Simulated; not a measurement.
# Al2P4Hg, a composed functional: a self-consistent calculation at fixed positions

Program: an electronic-structure code (development build), plane waves with its own PAW datasets. The cell is a known structure type with other elements put in, then strained and with its atoms displaced. It was generated, and needn't be a real material.

## Input

Lengths are in Å, energies in eV and positions fractional. Keys for the starting density, mixing and convergence are left out.

```yaml
crystal:
  lattice:
    - [-0.018285, 5.351783, -0.133886]
    - [5.208062, -0.018285, 0.053566]
    - [2.540868, 2.801772, -5.523772]
  atoms:
    - { symbol: Al, position: [0.71531, 0.228337, 0.51993] }
    - { symbol: P, position: [0.369504, 0.338499, 0.748279] }
    - { symbol: P, position: [0.603448, 0.125311, 0.277735] }
    - { symbol: P, position: [0.85183, 0.808322, 0.795232] }
    - { symbol: P, position: [0.136307, 0.654982, 0.2693] }
    - { symbol: Hg, position: [0.968093, 0.999833, 0.017256] }
    - { symbol: Al, position: [0.523468, 0.489, 0.985403] }
kpoints:
  mp_grid: { grid: [2, 2, 2], shift: [0, 0, 0] }
magnetization:
  spin_polarized: false
scf:
  occupations: { method: fermi_dirac }
hamiltonian:
  pseudopotentials: { kind: paw }
  xc: { preset: r2scan0, exx: 0.157 }
basis:
  ecutwfc: 500
```

## Result

The hybrid ran on the mesh above. Its free energy and density were then corrected to a 4×4×4 mesh, by adding the change that an r2SCAN run showed between the two meshes.

- Free energy: -17938.1225 eV per cell, -2562.5889 eV per atom (its zero depends on the PAW datasets)
- Valence electrons: 46
- k-points at the start of the run: 8
- Spin: not polarised

Electrons near each atom are the smooth valence density's integral over a sphere (radii in Å: Al 1.40, P 1.39, Hg 1.40). The spheres may overlap, only waves up to 11 Å⁻¹ are summed, and the values aren't ionic charges.

| Atom | Electrons |
|---|---|
| Al 1 | 2.53 |
| P 2 | 4.81 |
| P 3 | 4.73 |
| P 4 | 4.70 |
| P 5 | 4.25 |
| Hg 6 | 19.11 |
| Al 7 | 2.63 |

Long-wave Fourier components of the smooth valence density, as its integral over the cell times exp(-iG·r), in electrons:

| h k l | d, Å | Re | Im |
|---|---|---|---|
| 0 0 1 | 5.478 | 16.9 | -1.46 |
| 1 0 1 | 4.902 | 15.2 | 0.91 |
| 0 1 0 | 4.740 | 14.8 | -0.89 |
| 1 0 0 | 4.714 | 13.2 | 4.66 |
| 0 1 1 | 4.667 | 15.0 | -0.60 |
| 1 -1 0 | 3.742 | 14.2 | 0.66 |
| 1 1 1 | 3.719 | 14.3 | -1.43 |
| 1 -1 1 | 3.163 | 15.7 | 8.73 |
| 1 1 2 | 3.106 | 13.1 | -7.39 |
| 1 0 2 | 3.088 | 11.9 | 1.08 |
| 1 1 0 | 3.048 | 12.1 | 9.48 |
| 1 -1 -1 | 3.022 | 13.5 | -3.21 |
| 0 1 -1 | 3.018 | 11.8 | 3.05 |
| 0 1 2 | 2.962 | 10.8 | -2.66 |

This state isn't known to be the ground state.
